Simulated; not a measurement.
# NaH, r2SCAN: a self-consistent calculation at fixed positions

Program: an electronic-structure code (development build), plane waves with its own PAW datasets. The system is an isolated atom, molecule or cluster in a periodic box.

## Input

Lengths are in Å, energies in eV and positions fractional. Keys for the starting density, mixing and convergence are left out.

```yaml
crystal:
  lattice:
    - [7.698484, 0.0, 0.0]
    - [0.0, 9.126304, 0.0]
    - [0.0, 0.0, 8.396368]
  atoms:
    - { symbol: Na, position: [0.484127921, 0.601037321, 0.473285014], spin: 1.0 }
    - { symbol: H, position: [0.515872079, 0.398962679, 0.526714986], spin: 1.0 }
kpoints:
  mp_grid: { grid: [1, 1, 1], shift: [0.0, 0.0, 0.0] }
magnetization:
  spin_polarized: true
scf:
  occupations: { method: fermi_dirac }
hamiltonian:
  pseudopotentials: { kind: paw }
  xc: r2scan
basis:
  ecutwfc: 500
```

## Result

- Free energy: -1503.1183 eV per cell, -751.5591 eV per atom (its zero depends on the PAW datasets)
- Energy extrapolated to zero smearing: -1503.1183 eV per cell
- Valence electrons: 10
- k-points at the start of the run: 1
- Spin: collinear, with every site's spin moment under 0.01 μB

Electrons near each atom are the smooth valence density's integral over a sphere (radii in Å: Na 1.40, H 0.66). The spheres may overlap, only waves up to 11 Å⁻¹ are summed, and the values aren't ionic charges.

| Atom | Electrons |
|---|---|
| Na 1 | 8.22 |
| H 2 | 0.58 |

Long-wave Fourier components of the smooth valence density, as its integral over the cell times exp(-iG·r), in electrons:

| h k l | d, Å | Re | Im |
|---|---|---|---|
| 0 1 0 | 9.126 | -7.81 | 3.86 |
| 0 0 1 | 8.396 | -9.38 | -1.09 |
| 1 0 0 | 7.699 | -9.38 | -0.65 |
| 0 1 1 | 6.179 | 8.22 | -2.91 |
| 0 1 -1 | 6.179 | 6.48 | -4.63 |
| 1 1 0 | 5.885 | 7.86 | -3.29 |
| 1 -1 0 | 5.885 | 6.83 | 4.31 |
| 1 0 1 | 5.674 | 8.72 | 1.70 |
| 1 0 -1 | 5.674 | 9.00 | -0.44 |
| 1 1 1 | 4.819 | -8.16 | 2.29 |
| 1 1 -1 | 4.819 | -6.72 | 4.12 |
| 1 -1 1 | 4.819 | -5.51 | -4.99 |
| 1 -1 -1 | 4.819 | -7.41 | -3.42 |
| 0 2 0 | 4.563 | 2.73 | -6.01 |

This state isn't known to be the ground state.
